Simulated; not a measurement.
# BrC, r2SCAN: a self-consistent calculation at fixed positions

Program: an electronic-structure code (development build), plane waves with its own PAW datasets. The cell is a known structure type with other elements put in, at an estimated volume. It was generated, and needn't be a real material.

## Input

Lengths are in Å, energies in eV and positions fractional. Keys for the starting density, mixing and convergence are left out.

```yaml
crystal:
  lattice:
    - [3.420594, 0.0, 0.0]
    - [-1.710297, 2.962326, 0.0]
    - [0.0, 0.0, 3.336906]
  atoms:
    - { symbol: Br, position: [0.0, 0.0, 0.0] }
    - { symbol: C, position: [0.66667, 0.33333, 0.5] }
kpoints:
  mp_grid: { grid: [6, 6, 5], shift: [0.0, 0.0, 0.5] }
magnetization:
  spin_polarized: false
scf:
  occupations: { method: fermi_dirac }
  lower_state_search: "off"
hamiltonian:
  pseudopotentials: { kind: paw }
  xc: r2scan
basis:
  ecutwfc: 500
```

## Result

- Free energy: -3038.5426 eV per cell, -1519.2713 eV per atom (its zero depends on the PAW datasets)
- Energy extrapolated to zero smearing: -3038.5109 eV per cell
- Valence electrons: 11
- k-points at the start of the run: 21
- Spin: not polarised

Electrons near each atom are the smooth valence density's integral over a sphere (radii in Å: Br 1.40, C 1.06). The spheres may overlap, only waves up to 11 Å⁻¹ are summed, and the values aren't ionic charges.

| Atom | Electrons |
|---|---|
| Br 1 | 5.94 |
| C 2 | 3.03 |

Long-wave Fourier components of the smooth valence density, as its integral over the cell times exp(-iG·r), in electrons:

| h k l | d, Å | Re | Im |
|---|---|---|---|
| 0 0 1 | 3.337 | 0.90 | 0.00 |
| 0 1 0 | 2.962 | 1.66 | -1.82 |
| 1 0 0 | 2.962 | 1.66 | 1.82 |
| 1 -1 0 | 2.962 | 1.66 | -1.82 |
| 0 1 1 | 2.215 | 1.88 | 1.13 |
| 0 1 -1 | 2.215 | 1.88 | 1.13 |
| 1 0 1 | 2.215 | 1.88 | -1.13 |
| 1 0 -1 | 2.215 | 1.88 | -1.13 |
| 1 -1 1 | 2.215 | 1.88 | 1.13 |
| 1 -1 -1 | 2.215 | 1.88 | 1.13 |
| 1 1 0 | 1.710 | 0.81 | 0.00 |
| 1 -2 0 | 1.710 | 0.81 | 0.00 |
| 2 -1 0 | 1.710 | 0.81 | 0.00 |
| 0 0 2 | 1.669 | 0.70 | 0.00 |

This state isn't known to be the ground state.
